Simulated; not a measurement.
# Ga3Ni5B, r2SCAN: a self-consistent calculation at fixed positions

Program: an electronic-structure code (development build), plane waves with its own PAW datasets. The cell is a crystal's, with a point defect. It was generated, and needn't be a real material.

## Input

Lengths are in Å, energies in eV and positions fractional. Keys for the starting density, mixing and convergence are left out.

```yaml
crystal:
  lattice:
    - [3.852657, 3.455869, 0.02405]
    - [3.873088, -3.478763, 0.021743]
    - [-0.022927, -0.001294, -3.87172]
  atoms:
    - { symbol: Ga, position: [0.272321, 0.265161, 0.506476] }
    - { symbol: Ga, position: [0.754427, 0.750451, 0.494084] }
    - { symbol: Ga, position: [0.000388, 0.015991, 0.996737] }
    - { symbol: Ni, position: [0.241519, 0.750921, 0.499814] }
    - { symbol: Ni, position: [0.771719, 0.220631, 0.491526] }
    - { symbol: Ni, position: [0.50571, 0.4903, 0.002912] }
    - { symbol: Ni, position: [0.503234, 0.006336, 0.995688] }
    - { symbol: Ni, position: [0.007034, 0.513445, 0.025742] }
    - { symbol: B, position: [0.50314, 0.024161, 0.466203] }
kpoints:
  mp_grid: { grid: [4, 4, 5], shift: [0.5, 0.0, 0.0] }
magnetization:
  spin_polarized: false
scf:
  occupations: { method: fermi_dirac, width: 0.1157 }
  lower_state_search: "off"
hamiltonian:
  pseudopotentials: { kind: paw }
  xc: r2scan
basis:
  ecutwfc: 500
```

## Result

- Free energy: -40751.9857 eV per cell, -4527.9984 eV per atom (its zero depends on the PAW datasets)
- Energy extrapolated to zero smearing: -40751.8589 eV per cell
- Valence electrons: 132
- k-points at the start of the run: 40
- Spin: not polarised

Electrons near each atom are the smooth valence density's integral over a sphere (radii in Å: Ga 1.40, Ni 1.38, B 1.15). The spheres may overlap, only waves up to 11 Å⁻¹ are summed, and the values aren't ionic charges.

| Atom | Electrons |
|---|---|
| Ga 1 | 12.96 |
| Ga 2 | 12.70 |
| Ga 3 | 12.33 |
| Ni 4 | 17.91 |
| Ni 5 | 18.18 |
| Ni 6 | 17.65 |
| Ni 7 | 18.35 |
| Ni 8 | 17.76 |
| B 9 | 4.24 |

Long-wave Fourier components of the smooth valence density, as its integral over the cell times exp(-iG·r), in electrons:

| h k l | d, Å | Re | Im |
|---|---|---|---|
| 0 1 0 | 5.176 | -0.66 | -1.42 |
| 1 0 0 | 5.145 | -5.53 | 0.18 |
| 0 0 1 | 3.872 | 2.79 | -3.32 |
| 1 1 0 | 3.863 | 3.28 | 6.69 |
| 1 -1 0 | 3.467 | -15.4 | 1.49 |
| 0 1 -1 | 3.111 | -7.94 | -3.78 |
| 1 0 -1 | 3.106 | -6.19 | 2.16 |
| 0 1 1 | 3.089 | -7.58 | 1.31 |
| 1 0 1 | 3.081 | -3.50 | -1.83 |
| 1 1 -1 | 2.751 | -12.2 | -3.16 |
| 1 1 1 | 2.718 | -11.6 | -0.66 |
| 0 2 0 | 2.588 | 5.92 | -6.47 |
| 1 -1 -1 | 2.584 | 4.72 | -6.21 |
| 1 -1 1 | 2.582 | 4.86 | -1.05 |

This state isn't known to be the ground state.
